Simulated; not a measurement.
# HfH2, PBE: a self-consistent calculation at fixed positions

Program: an electronic-structure code (development build), plane waves with its own PAW datasets. The cell is a known structure type with other elements put in, at an estimated volume. It was generated, and needn't be a real material.

## Input

Lengths are in Å, energies in eV and positions fractional. Keys for the starting density, mixing and convergence are left out.

```yaml
crystal:
  lattice:
    - [-1.823126, 1.823126, 2.305399]
    - [1.823126, -1.823126, 2.305399]
    - [1.823126, 1.823126, -2.305399]
  atoms:
    - { symbol: Hf, position: [0.0, 0.0, 0.0] }
    - { symbol: H, position: [0.75, 0.25, 0.5] }
    - { symbol: H, position: [0.25, 0.75, 0.5] }
kpoints:
  mp_grid: { grid: [6, 6, 7], shift: [0.0, 0.0, 0.5] }
magnetization:
  spin_polarized: false
scf:
  occupations: { method: cold, width: 0.1334 }
  lower_state_search: "off"
hamiltonian:
  pseudopotentials: { kind: paw }
  xc: pbe
basis:
  ecutwfc: 420
```

## Result

- Free energy: -15754.2616 eV per cell, -5251.4205 eV per atom (its zero depends on the PAW datasets)
- Energy extrapolated to zero smearing: -15754.2616 eV per cell
- Valence electrons: 28
- k-points at the start of the run: 76
- Spin: not polarised

Electrons near each atom are the smooth valence density's integral over a sphere (radii in Å: Hf 1.40, H 0.66). The spheres may overlap, only waves up to 11 Å⁻¹ are summed, and the values aren't ionic charges.

| Atom | Electrons |
|---|---|
| Hf 1 | 23.89 |
| H 2 | 0.69 |
| H 3 | 0.69 |

Long-wave Fourier components of the smooth valence density, as its integral over the cell times exp(-iG·r), in electrons:

| h k l | d, Å | Re | Im |
|---|---|---|---|
| 0 1 0 | 2.860 | 16.7 | 0.00 |
| 0 1 -1 | 2.860 | 16.7 | 0.00 |
| 1 0 0 | 2.860 | 16.7 | 0.00 |
| 1 0 -1 | 2.860 | 16.7 | 0.00 |
| 0 0 1 | 2.578 | 14.4 | 0.00 |
| 1 -1 0 | 2.578 | 14.4 | 0.00 |
| 1 1 -1 | 2.305 | 13.0 | 0.00 |
| 1 -1 1 | 1.823 | 11.6 | 0.00 |
| 1 -1 -1 | 1.823 | 11.6 | 0.00 |
| 0 2 -1 | 1.719 | 10.7 | 0.00 |
| 1 1 0 | 1.719 | 10.7 | 0.00 |
| 1 1 -2 | 1.719 | 10.7 | 0.00 |
| 2 0 -1 | 1.719 | 10.7 | 0.00 |
| 2 -1 -1 | 1.537 | 8.23 | 0.00 |

This state isn't known to be the ground state.
